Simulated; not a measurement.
# Cr2Cl4, PBE with spin-orbit coupling: a self-consistent calculation at fixed positions

Program: an electronic-structure code (development build), plane waves with its own PAW datasets. The cell is a known structure type with other elements put in, at an estimated volume. It was generated, and needn't be a real material.

## Input

Lengths are in Å, energies in eV and positions fractional. Keys for the starting density, mixing and convergence are left out.

```yaml
crystal:
  lattice:
    - [3.803329, 0.0, 0.0]
    - [0.0, 3.334152, 0.0]
    - [0.0, 0.0, 10.980741]
  atoms:
    - { symbol: Cr, position: [0.0, 0.5, 0.0], spin: 3, spin_axis: [0.78825, -0.32296, 0.52379] }
    - { symbol: Cr, position: [0.5, 0.0, 0.5], spin: 3, spin_axis: [0.78825, -0.32296, 0.52379] }
    - { symbol: Cl, position: [0.173, 0.0, 0.132] }
    - { symbol: Cl, position: [0.327, 0.5, 0.632] }
    - { symbol: Cl, position: [0.673, 0.5, 0.368] }
    - { symbol: Cl, position: [0.827, 0.0, 0.868] }
kpoints:
  mp_grid: { grid: [5, 5, 2], shift: [0.5, 0.5, 0.5] }
magnetization:
  noncollinear: true
  spin_orbit: true
scf:
  occupations: { method: fermi_dirac, width: 0.011 }
hamiltonian:
  pseudopotentials: { kind: paw_fr }
  xc: pbe
basis:
  ecutwfc: 420
```

## Result

- Free energy: -11078.9733 eV per cell, -1846.4955 eV per atom (its zero depends on the PAW datasets)
- Energy extrapolated to zero smearing: -11078.9733 eV per cell
- Valence electrons: 56
- k-points at the start of the run: 25
- Spin: spinor wavefunctions
- Total spin moment of the cell: about (8.0, -0.3, 0.5) μB

Electrons near each atom are the smooth valence density's integral over a sphere (radii in Å: Cr 1.40, Cl 1.28). The spheres may overlap, only waves up to 11 Å⁻¹ are summed, and the values aren't ionic charges. The spin moments are the program's own, under a smooth weight round each atom that overlaps its neighbours', so an atom can show some of a neighbour's spin and they needn't add up to the total.

| Atom | Electrons | Spin moment (x, y, z), μB |
|---|---|---|
| Cr 1 | 13.31 | 3.26, -0.10, 0.20 |
| Cr 2 | 13.31 | 3.26, -0.10, 0.21 |
| Cl 3 | 6.30 | 0.10, 0.00, 0.01 |
| Cl 4 | 6.30 | 0.10, 0.00, 0.01 |
| Cl 5 | 6.30 | 0.10, 0.00, 0.01 |
| Cl 6 | 6.30 | 0.10, 0.00, 0.01 |

Long-wave Fourier components of the smooth valence density, as its integral over the cell times exp(-iG·r), in electrons:

| h k l | d, Å | Re | Im |
|---|---|---|---|
| 0 0 2 | 5.490 | 22.1 | 0.00 |
| 1 0 1 | 3.594 | 26.2 | 0.00 |
| 1 0 -1 | 3.594 | 26.2 | 0.00 |
| 0 1 1 | 3.190 | -8.98 | 0.00 |
| 0 1 -1 | 3.190 | -8.98 | 0.00 |
| 1 0 2 | 3.127 | -13.0 | 0.00 |
| 1 0 -2 | 3.127 | 13.0 | 0.00 |
| 0 0 4 | 2.745 | 5.65 | 0.00 |
| 1 0 3 | 2.637 | 13.0 | 0.00 |
| 1 0 -3 | 2.637 | 13.0 | 0.00 |
| 1 1 0 | 2.507 | -11.7 | 0.00 |
| 1 -1 0 | 2.507 | -11.7 | 0.00 |
| 0 1 3 | 2.465 | -24.2 | 0.00 |
| 0 1 -3 | 2.465 | -24.2 | 0.00 |

This state isn't known to be the ground state.
